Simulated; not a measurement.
# N6PtNa2H6, r2SCAN: a self-consistent calculation at fixed positions

Program: an electronic-structure code (development build), plane waves with its own PAW datasets. The cell is a known structure type with other elements put in, then strained and with its atoms displaced. It was generated, and needn't be a real material.

## Input

Lengths are in Å, energies in eV and positions fractional. Keys for the starting density, mixing and convergence are left out.

```yaml
crystal:
  lattice:
    - [2.947736, 5.021546, -0.042825]
    - [-2.932924, 5.012995, -0.025478]
    - [-0.014146, -0.032158, 4.704675]
  atoms:
    - { symbol: "N", position: [0.302324, 0.722081, 0.249145] }
    - { symbol: "N", position: [0.978702, 0.295746, 0.252521] }
    - { symbol: "N", position: [0.730611, 0.97512, 0.257874] }
    - { symbol: "N", position: [0.707812, 0.27225, 0.743903] }
    - { symbol: "N", position: [0.026698, 0.708713, 0.739341] }
    - { symbol: "N", position: [0.271597, 0.024663, 0.737965] }
    - { symbol: Pt, position: [0.001282, 0.994439, 0.001968] }
    - { symbol: Na, position: [0.323668, 0.340333, 0.002359] }
    - { symbol: Na, position: [0.669721, 0.668714, 0.999028] }
    - { symbol: H, position: [0.345324, 0.806321, 0.4105] }
    - { symbol: H, position: [0.844906, 0.352364, 0.403427] }
    - { symbol: H, position: [0.803864, 0.845517, 0.397236] }
    - { symbol: H, position: [0.659774, 0.19773, 0.592891] }
    - { symbol: H, position: [0.150905, 0.657963, 0.593787] }
    - { symbol: H, position: [0.20227, 0.150866, 0.598547] }
kpoints:
  mp_grid: { grid: [4, 4, 4], shift: [0.5, 0.5, 0.0] }
magnetization:
  spin_polarized: false
scf:
  occupations: { method: fermi_dirac }
  lower_state_search: "off"
hamiltonian:
  pseudopotentials: { kind: paw }
  xc: r2scan
basis:
  ecutwfc: 500
```

## Result

- Free energy: -17908.9358 eV per cell, -1193.9291 eV per atom (its zero depends on the PAW datasets)
- Energy extrapolated to zero smearing: -17908.8054 eV per cell
- Valence electrons: 72
- k-points at the start of the run: 32
- Spin: not polarised

Electrons near each atom are the smooth valence density's integral over a sphere (radii in Å: N 1.02, Pt 1.40, Na 1.40, H 0.66). The spheres may overlap, only waves up to 11 Å⁻¹ are summed, and the values aren't ionic charges.

| Atom | Electrons |
|---|---|
| N 1 | 4.93 |
| N 2 | 4.92 |
| N 3 | 4.99 |
| N 4 | 4.96 |
| N 5 | 5.01 |
| N 6 | 4.98 |
| Pt 7 | 17.40 |
| Na 8 | 8.45 |
| Na 9 | 8.46 |
| H 10 | 1.02 |
| H 11 | 1.02 |
| H 12 | 1.16 |
| H 13 | 1.14 |
| H 14 | 1.13 |
| H 15 | 1.18 |

Long-wave Fourier components of the smooth valence density, as its integral over the cell times exp(-iG·r), in electrons:

| h k l | d, Å | Re | Im |
|---|---|---|---|
| 1 0 0 | 5.080 | 12.8 | -0.31 |
| 0 1 0 | 5.067 | 12.0 | 0.79 |
| 1 1 0 | 5.017 | 12.0 | 0.34 |
| 0 0 1 | 4.704 | 24.9 | -0.26 |
| 1 0 -1 | 3.472 | 2.95 | -0.28 |
| 1 1 -1 | 3.455 | 5.84 | 0.18 |
| 0 1 -1 | 3.451 | 2.15 | 0.45 |
| 0 1 1 | 3.445 | 5.70 | 0.72 |
| 1 0 1 | 3.431 | 6.62 | -0.23 |
| 1 1 1 | 3.409 | 2.52 | 0.40 |
| 1 -1 0 | 2.940 | 13.8 | 0.40 |
| 2 1 0 | 2.911 | 13.5 | 0.67 |
| 1 2 0 | 2.904 | 13.2 | 0.46 |
| 2 0 0 | 2.540 | -4.28 | -0.23 |

This state isn't known to be the ground state.
